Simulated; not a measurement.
# Cd2Pd6O8, r2SCAN: a self-consistent calculation at fixed positions

Program: an electronic-structure code (development build), plane waves with its own PAW datasets. The cell matches entry 1008076 of the Crystallography Open Database, at 0.991 times its volume per atom.

## Input

Lengths are in Å, energies in eV and positions fractional. Keys for the starting density, mixing and convergence are left out.

```yaml
crystal:
  lattice:
    - [5.72440022, 0.0, 0.0]
    - [0.0, 5.72440022, 0.0]
    - [0.0, 0.0, 5.72440022]
  atoms:
    - { symbol: Cd, position: [0.0, 0.0, 0.0] }
    - { symbol: Cd, position: [0.5, 0.5, 0.5] }
    - { symbol: Pd, position: [0.25, 0.0, 0.5] }
    - { symbol: Pd, position: [0.5, 0.75, 0.0] }
    - { symbol: Pd, position: [0.75, 0.0, 0.5] }
    - { symbol: Pd, position: [0.5, 0.25, 0.0] }
    - { symbol: Pd, position: [0.0, 0.5, 0.75] }
    - { symbol: Pd, position: [0.0, 0.5, 0.25] }
    - { symbol: O, position: [0.25, 0.25, 0.25] }
    - { symbol: O, position: [0.25, 0.75, 0.75] }
    - { symbol: O, position: [0.75, 0.75, 0.25] }
    - { symbol: O, position: [0.75, 0.25, 0.75] }
    - { symbol: O, position: [0.75, 0.75, 0.75] }
    - { symbol: O, position: [0.75, 0.25, 0.25] }
    - { symbol: O, position: [0.25, 0.25, 0.75] }
    - { symbol: O, position: [0.25, 0.75, 0.25] }
kpoints:
  mp_grid: { grid: [3, 3, 3], shift: [0.5, 0.5, 0.5] }
magnetization:
  spin_polarized: false
scf:
  occupations: { method: fermi_dirac }
  lower_state_search: "off"
hamiltonian:
  pseudopotentials: { kind: paw }
  xc: r2scan
basis:
  ecutwfc: 500
```

## Result

- Free energy: -62990.7178 eV per cell, -3936.9199 eV per atom (its zero depends on the PAW datasets)
- Energy extrapolated to zero smearing: -62990.6673 eV per cell
- Valence electrons: 196
- k-points at the start of the run: 4
- Spin: not polarised

Electrons near each atom are the smooth valence density's integral over a sphere (radii in Å: Cd 1.40, Pd 1.40, O 0.95). The spheres may overlap, only waves up to 11 Å⁻¹ are summed, and the values aren't ionic charges.

| Atom | Electrons |
|---|---|
| Cd 1 | 18.54 |
| Cd 2 | 18.54 |
| Pd 3 | 17.65 |
| Pd 4 | 17.65 |
| Pd 5 | 17.65 |
| Pd 6 | 17.65 |
| Pd 7 | 17.65 |
| Pd 8 | 17.65 |
| O 9 | 5.70 |
| O 10 | 5.70 |
| O 11 | 5.70 |
| O 12 | 5.70 |
| O 13 | 5.70 |
| O 14 | 5.70 |
| O 15 | 5.70 |
| O 16 | 5.70 |

Long-wave Fourier components of the smooth valence density, as its integral over the cell times exp(-iG·r), in electrons:

| h k l | d, Å | Re | Im |
|---|---|---|---|
| 0 1 1 | 4.048 | 3.57 | 0.00 |
| 0 1 -1 | 4.048 | 3.57 | 0.00 |
| 1 0 1 | 4.048 | 3.57 | 0.00 |
| 1 0 -1 | 4.048 | 3.57 | 0.00 |
| 1 1 0 | 4.048 | 3.57 | 0.00 |
| 1 -1 0 | 4.048 | 3.57 | 0.00 |
| 0 0 2 | 2.862 | 14.5 | 0.00 |
| 0 2 0 | 2.862 | 14.5 | 0.00 |
| 2 0 0 | 2.862 | 14.5 | 0.00 |
| 0 1 2 | 2.560 | 40.2 | 0.00 |
| 0 1 -2 | 2.560 | 40.2 | 0.00 |
| 0 2 1 | 2.560 | -40.2 | 0.00 |
| 0 2 -1 | 2.560 | -40.2 | 0.00 |
| 1 0 2 | 2.560 | -40.2 | 0.00 |

This state isn't known to be the ground state.
